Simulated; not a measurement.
# ScO3, r2SCAN: a self-consistent calculation at fixed positions

Program: an electronic-structure code (development build), plane waves with its own PAW datasets. The system is an isolated atom, molecule or cluster in a periodic box.

## Input

Lengths are in Å, energies in eV and positions fractional. Keys for the starting density, mixing and convergence are left out.

```yaml
crystal:
  lattice:
    - [14.414147, 0.0, 0.0]
    - [0.0, 14.427516, 0.0]
    - [0.0, 0.0, 13.346889]
  atoms:
    - { symbol: Sc, position: [0.529196597, 0.461779665, 0.450127237] }
    - { symbol: O, position: [0.400523025, 0.403005844, 0.43255008] }
    - { symbol: O, position: [0.599476975, 0.400151889, 0.56744992] }
    - { symbol: O, position: [0.502277787, 0.599848111, 0.488644622] }
kpoints:
  mp_grid: { grid: [1, 1, 1], shift: [0.0, 0.0, 0.0] }
magnetization:
  spin_polarized: true
scf:
  occupations: { method: fermi_dirac, width: 0.0103 }
hamiltonian:
  pseudopotentials: { kind: paw }
  xc: r2scan
basis:
  ecutwfc: 500
```

## Result

- Free energy: -3839.2466 eV per cell, -959.8116 eV per atom (its zero depends on the PAW datasets)
- Energy extrapolated to zero smearing: -3839.2466 eV per cell
- Valence electrons: 29
- k-points at the start of the run: 1
- Spin: collinear
- Total spin moment of the cell: about 3.0 μB

Electrons near each atom are the smooth valence density's integral over a sphere (radii in Å: Sc 1.40, O 0.95). The spheres may overlap, only waves up to 11 Å⁻¹ are summed, and the values aren't ionic charges. The spin moments are the program's own, from other spheres that don't overlap.

| Atom | Electrons | Spin moment, μB |
|---|---|---|
| Sc 1 | 9.65 | -0.09 |
| O 2 | 5.34 | 0.87 |
| O 3 | 5.34 | 0.88 |
| O 4 | 5.33 | 0.90 |

Long-wave Fourier components of the smooth valence density, as its integral over the cell times exp(-iG·r), in electrons:

| h k l | d, Å | Re | Im |
|---|---|---|---|
| 0 1 0 | 14.428 | -24.6 | -5.88 |
| 1 0 0 | 14.414 | -25.9 | 1.79 |
| 0 0 1 | 13.347 | -26.8 | -3.31 |
| 1 1 0 | 10.197 | 22.5 | 2.72 |
| 1 -1 0 | 10.197 | 21.7 | -5.99 |
| 0 1 1 | 9.797 | 22.4 | 8.12 |
| 0 1 -1 | 9.797 | 23.1 | 1.91 |
| 1 0 1 | 9.793 | 21.5 | 1.51 |
| 1 0 -1 | 9.793 | 26.5 | -4.89 |
| 1 1 1 | 8.103 | -18.6 | -3.50 |
| 1 1 -1 | 8.103 | -23.2 | -0.73 |
| 1 -1 1 | 8.103 | -18.6 | 0.60 |
| 1 -1 -1 | 8.103 | -21.7 | 9.82 |
| 0 2 0 | 7.214 | 13.7 | 9.80 |

This state isn't known to be the ground state.
